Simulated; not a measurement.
# Dy3N3O3CrTb, a composed functional: a self-consistent calculation at fixed positions

Program: an electronic-structure code (development build), plane waves with its own PAW datasets. The cell is a stack of two films. It was generated, and needn't be a real material.

## Input

Lengths are in Å, energies in eV and positions fractional. Keys for the starting density, mixing and convergence are left out.

```yaml
crystal:
  lattice:
    - [3.516828, -0.005683, -0.003605]
    - [0.842575, -3.306224, 0.005175]
    - [-0.012101, -0.02163, 11.86508]
  atoms:
    - { symbol: Dy, position: [0.459599, 0.911982, 0.049143], spin: 5.0 }
    - { symbol: Dy, position: [0.781864, 0.242078, 0.241942], spin: -5.0 }
    - { symbol: Dy, position: [0.131, 0.567743, 0.436146], spin: 5.0 }
    - { symbol: "N", position: [0.118265, 0.572763, 0.145955] }
    - { symbol: "N", position: [0.456067, 0.894095, 0.341927] }
    - { symbol: "N", position: [0.799368, 0.236455, 0.535916] }
    - { symbol: O, position: [0.956706, 0.814926, 0.868522] }
    - { symbol: O, position: [0.476087, 0.309669, 0.87251] }
    - { symbol: O, position: [0.966104, 0.317315, 0.688737] }
    - { symbol: Cr, position: [0.964003, 0.326323, 0.862281], spin: -3.0 }
    - { symbol: Tb, position: [0.464722, 0.808623, 0.684583], spin: 6.0 }
kpoints:
  mp_grid: { grid: [5, 5, 2], shift: [0.5, 0.0, 0.5] }
magnetization:
  spin_polarized: true
scf:
  occupations: { method: gaussian, width: 0.063 }
hamiltonian:
  pseudopotentials: { kind: paw }
  xc:
    exchange: { pbe: { weight: 1.0, kappa: 0.857, mu: 0.2213 } }
    correlation: pbesol
basis:
  ecutwfc: 420
```

## Result

- Free energy: -48076.1953 eV per cell, -4370.5632 eV per atom (its zero depends on the PAW datasets)
- Energy extrapolated to zero smearing: -48076.1835 eV per cell
- Valence electrons: 126
- k-points at the start of the run: 25
- Spin: collinear
- Total spin moment of the cell: about 10.9 μB

Electrons near each atom are the smooth valence density's integral over a sphere (radii in Å: Dy 1.40, N 1.02, O 0.95, Cr 1.40, Tb 1.40). The spheres may overlap, only waves up to 11 Å⁻¹ are summed, and the values aren't ionic charges. The spin moments are the program's own, from other spheres that don't overlap.

| Atom | Electrons | Spin moment, μB |
|---|---|---|
| Dy 1 | 18.05 | 4.51 |
| Dy 2 | 18.24 | -4.67 |
| Dy 3 | 18.18 | 4.71 |
| N 4 | 4.90 | -0.01 |
| N 5 | 4.91 | 0.02 |
| N 6 | 4.71 | 0.05 |
| O 7 | 5.94 | 0.01 |
| O 8 | 5.87 | 0.00 |
| O 9 | 5.75 | 0.04 |
| Cr 10 | 16.21 | 0.21 |
| Tb 11 | 16.98 | 5.63 |

Long-wave Fourier components of the smooth valence density, as its integral over the cell times exp(-iG·r), in electrons:

| h k l | d, Å | Re | Im |
|---|---|---|---|
| 0 0 1 | 11.865 | 4.49 | 1.51 |
| 0 0 2 | 5.933 | -7.66 | 6.04 |
| 0 0 3 | 3.955 | -1.02 | -5.24 |
| 1 0 0 | 3.406 | 1.11 | 1.00 |
| 0 1 0 | 3.305 | -2.12 | -2.18 |
| 1 0 -1 | 3.277 | -12.9 | 5.17 |
| 1 0 1 | 3.272 | -4.77 | 3.92 |
| 0 1 1 | 3.187 | 9.15 | -4.64 |
| 0 1 -1 | 3.181 | 18.7 | -4.26 |
| 0 0 4 | 2.966 | -5.52 | 11.6 |
| 1 0 -2 | 2.958 | -4.20 | -37.3 |
| 1 0 2 | 2.950 | 0.30 | 4.33 |
| 0 1 2 | 2.892 | 9.17 | -1.13 |
| 0 1 -2 | 2.883 | -10.6 | 28.0 |

A later search on this cell and these settings reached a state 1.2 meV per atom lower, so the state above isn't the ground state. An open f shell has many self-consistent states, and a run often ends in a higher one.
